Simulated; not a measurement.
# LiYCo2P5, B3LYP: a self-consistent calculation at fixed positions

Program: an electronic-structure code (development build), plane waves with its own PAW datasets. The cell is a known structure type with other elements put in, then strained and with its atoms displaced. It was generated, and needn't be a real material.

## Input

Lengths are in Å, energies in eV and positions fractional. Keys for the starting density, mixing and convergence are left out.

```yaml
crystal:
  lattice:
    - [4.197245, 0.100364, 0.049185]
    - [0.100364, 4.103383, -0.100154]
    - [0.094806, -0.19305, 8.125397]
  atoms:
    - { symbol: Li, position: [0.967786, 0.977863, 0.972965] }
    - { symbol: "Y", position: [0.014211, 0.939319, 0.493387] }
    - { symbol: Co, position: [0.534603, 0.523792, 0.215834] }
    - { symbol: Co, position: [0.508241, 0.568333, 0.757828] }
    - { symbol: P, position: [0.455697, 0.483638, 0.982087] }
    - { symbol: P, position: [0.007733, 0.517485, 0.287954] }
    - { symbol: P, position: [0.486032, 0.002314, 0.306048] }
    - { symbol: P, position: [0.999743, 0.507898, 0.668659] }
    - { symbol: P, position: [0.483338, 0.022523, 0.693997] }
kpoints:
  mp_grid: { grid: [3, 3, 1], shift: [0, 0, 0] }
magnetization:
  spin_polarized: false
scf:
  occupations: { method: gaussian, width: 0.0103 }
hamiltonian:
  pseudopotentials: { kind: paw }
  xc: b3lyp
basis:
  ecutwfc: 420
```

## Result

The hybrid ran on the mesh above. Its free energy and density were then corrected to a 4×5×3 mesh, by adding the change that a BLYP run showed between the two meshes.

- Free energy: -18126.2054 eV per cell, -2014.0228 eV per atom (its zero depends on the PAW datasets)
- Valence electrons: 73
- k-points at the start of the run: 5
- Spin: not polarised

Electrons near each atom are the smooth valence density's integral over a sphere (radii in Å: Li 1.40, Y 1.40, Co 1.39, P 1.39). The spheres may overlap, only waves up to 11 Å⁻¹ are summed, and the values aren't ionic charges.

| Atom | Electrons |
|---|---|
| Li 1 | 2.38 |
| Y 2 | 9.60 |
| Co 3 | 17.96 |
| Co 4 | 18.12 |
| P 5 | 5.53 |
| P 6 | 4.95 |
| P 7 | 4.90 |
| P 8 | 4.94 |
| P 9 | 5.07 |

Long-wave Fourier components of the smooth valence density, as its integral over the cell times exp(-iG·r), in electrons:

| h k l | d, Å | Re | Im |
|---|---|---|---|
| 0 0 1 | 8.116 | -4.71 | 0.43 |
| 1 0 0 | 4.193 | -22.0 | 2.12 |
| 0 1 0 | 4.096 | -21.5 | 10.9 |
| 0 0 2 | 4.058 | -23.8 | -3.75 |
| 1 0 1 | 3.764 | -8.90 | 0.16 |
| 0 1 -1 | 3.731 | -7.06 | -2.51 |
| 1 0 -1 | 3.687 | -12.9 | 2.30 |
| 0 1 1 | 3.587 | -13.2 | -0.83 |
| 1 1 0 | 3.005 | 24.2 | -7.43 |
| 0 1 -2 | 2.956 | 27.5 | -10.4 |
| 1 0 2 | 2.953 | 30.3 | 0.41 |
| 1 0 -2 | 2.880 | 27.6 | -7.16 |
| 1 -1 0 | 2.860 | 25.2 | 1.02 |
| 1 1 -1 | 2.834 | 2.25 | -1.73 |

This state isn't known to be the ground state.
